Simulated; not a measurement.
# CH2, PBE: a self-consistent calculation at fixed positions

Program: an electronic-structure code (development build), plane waves with its own PAW datasets. The system is an isolated atom, molecule or cluster in a periodic box.

## Input

Lengths are in Å, energies in eV and positions fractional. Keys for the starting density, mixing and convergence are left out.

```yaml
crystal:
  lattice:
    - [10.296699, 0.0, 0.0]
    - [0.0, 10.540487, 0.0]
    - [0.0, 0.0, 9.705931]
  atoms:
    - { symbol: C, position: [0.465295621, 0.520974032, 0.485492563], spin: 2.0 }
    - { symbol: H, position: [0.499022568, 0.427800766, 0.467633686] }
    - { symbol: H, position: [0.534704379, 0.572199234, 0.532366314] }
kpoints:
  mp_grid: { grid: [1, 1, 1], shift: [0.0, 0.0, 0.0] }
magnetization:
  spin_polarized: true
scf:
  occupations: { method: fermi_dirac }
hamiltonian:
  pseudopotentials: { kind: paw }
  xc: pbe
basis:
  ecutwfc: 420
```

## Result

- Free energy: -278.2772 eV per cell, -92.7591 eV per atom (its zero depends on the PAW datasets)
- Energy extrapolated to zero smearing: -278.2771 eV per cell
- Valence electrons: 6
- k-points at the start of the run: 1
- Spin: collinear
- Total spin moment of the cell: about 2.0 μB

Electrons near each atom are the smooth valence density's integral over a sphere (radii in Å: C 1.06, H 0.66). The spheres may overlap, only waves up to 11 Å⁻¹ are summed, and the values aren't ionic charges. The spin moments are the program's own, from other spheres that don't overlap.

| Atom | Electrons | Spin moment, μB |
|---|---|---|
| C 1 | 3.89 | 0.29 |
| H 2 | 0.90 | 0.01 |
| H 3 | 0.98 | 0.01 |

Long-wave Fourier components of the smooth valence density, as its integral over the cell times exp(-iG·r), in electrons:

| h k l | d, Å | Re | Im |
|---|---|---|---|
| 0 1 0 | 10.540 | -5.52 | 0.52 |
| 1 0 0 | 10.297 | -5.61 | -0.69 |
| 0 0 1 | 9.706 | -5.61 | -0.36 |
| 1 1 0 | 7.365 | 5.18 | 0.18 |
| 1 -1 0 | 7.365 | 5.15 | 1.13 |
| 0 1 1 | 7.140 | 5.08 | -0.15 |
| 0 1 -1 | 7.140 | 5.27 | -0.83 |
| 1 0 1 | 7.063 | 5.16 | 0.98 |
| 1 0 -1 | 7.063 | 5.35 | 0.30 |
| 1 1 1 | 5.867 | -4.68 | -0.50 |
| 1 1 -1 | 5.867 | -5.04 | 0.18 |
| 1 -1 1 | 5.867 | -4.83 | -1.35 |
| 1 -1 -1 | 5.867 | -4.82 | -0.76 |
| 0 2 0 | 5.270 | 4.30 | -0.88 |

This state isn't known to be the ground state.
